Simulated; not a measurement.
# Bi2V2Hg8, a composed functional +U: a self-consistent calculation at fixed positions

Program: an electronic-structure code (development build), plane waves with its own PAW datasets. The cell is a known structure type with other elements put in, at an estimated volume. It was generated, and needn't be a real material.

## Input

Lengths are in Å, energies in eV and positions fractional. Keys for the starting density, mixing and convergence are left out.

```yaml
crystal:
  lattice:
    - [0.0, 6.478867, 0.0]
    - [6.478867, 0.0, 0.0]
    - [3.239434, 3.239434, -7.377374]
  atoms:
    - { symbol: Bi, position: [0.875, 0.625, 0.75] }
    - { symbol: Bi, position: [0.125, 0.375, 0.25] }
    - { symbol: V, position: [0.375, 0.125, 0.75] }
    - { symbol: V, position: [0.625, 0.875, 0.25] }
    - { symbol: Hg, position: [0.7019, 0.3409, 0.5932] }
    - { symbol: Hg, position: [0.8409, 0.7049, 0.0932] }
    - { symbol: Hg, position: [0.2049, 0.0659, 0.5932] }
    - { symbol: Hg, position: [0.5659, 0.2019, 0.0932] }
    - { symbol: Hg, position: [0.2981, 0.6591, 0.4068] }
    - { symbol: Hg, position: [0.1591, 0.2951, 0.9068] }
    - { symbol: Hg, position: [0.7951, 0.9341, 0.4068] }
    - { symbol: Hg, position: [0.4341, 0.7981, 0.9068] }
kpoints:
  mp_grid: { grid: [3, 3, 3], shift: [0.0, 0.0, 0.5] }
magnetization:
  spin_polarized: false
scf:
  occupations: { method: fermi_dirac, width: 0.0328 }
  lower_state_search: "off"
hamiltonian:
  pseudopotentials: { kind: paw }
  xc:
    exchange: { pbe: { weight: 1.0, kappa: 0.807, mu: 0.1922 } }
    correlation: pbe
  hubbard:
    projectors: all-electron-ortho-atomic
    sites: [{ species: V, l: d, u: 6.64, j: 0.54 }]
basis:
  ecutwfc: 420
```

## Result

- Free energy: -140628.1436 eV per cell, -11719.0120 eV per atom (its zero depends on the PAW datasets)
- Energy extrapolated to zero smearing: -140628.1316 eV per cell
- Valence electrons: 216
- k-points at the start of the run: 6
- Spin: not polarised

Electrons near each atom are the smooth valence density's integral over a sphere (radii in Å: Bi 1.40, V 1.40, Hg 1.40). The spheres may overlap, only waves up to 11 Å⁻¹ are summed, and the values aren't ionic charges.

| Atom | Electrons |
|---|---|
| Bi 1 | 12.82 |
| Bi 2 | 12.82 |
| V 3 | 13.69 |
| V 4 | 13.69 |
| Hg 5 | 18.78 |
| Hg 6 | 18.78 |
| Hg 7 | 18.78 |
| Hg 8 | 18.78 |
| Hg 9 | 18.78 |
| Hg 10 | 18.78 |
| Hg 11 | 18.78 |
| Hg 12 | 18.78 |

Eigenvalues of the Hubbard occupation matrices (for one spin):

- V 3 3d: 0.11 0.12 0.12 0.87 0.91
- V 4 3d: 0.11 0.12 0.12 0.87 0.91

Long-wave Fourier components of the smooth valence density, as its integral over the cell times exp(-iG·r), in electrons:

| h k l | d, Å | Re | Im |
|---|---|---|---|
| 0 1 0 | 5.932 | 12.4 | 0.00 |
| 0 1 1 | 5.932 | 12.4 | 0.00 |
| 1 0 0 | 5.932 | -12.4 | 0.00 |
| 1 0 1 | 5.932 | 12.4 | 0.00 |
| 0 1 2 | 3.917 | -29.2 | 0.00 |
| 0 1 -1 | 3.917 | -29.2 | 0.00 |
| 1 0 2 | 3.917 | 29.2 | 0.00 |
| 1 0 -1 | 3.917 | -29.2 | 0.00 |
| 1 1 0 | 3.892 | -39.9 | 0.00 |
| 1 1 2 | 3.892 | 39.9 | 0.00 |
| 1 -1 1 | 3.892 | 39.9 | 0.00 |
| 1 -1 -1 | 3.892 | -39.9 | 0.00 |
| 0 0 2 | 3.689 | 6.57 | 0.00 |
| 0 2 1 | 3.239 | -26.4 | 0.00 |

A later search on this cell and these settings reached a lower state, so the state above isn't the ground state.
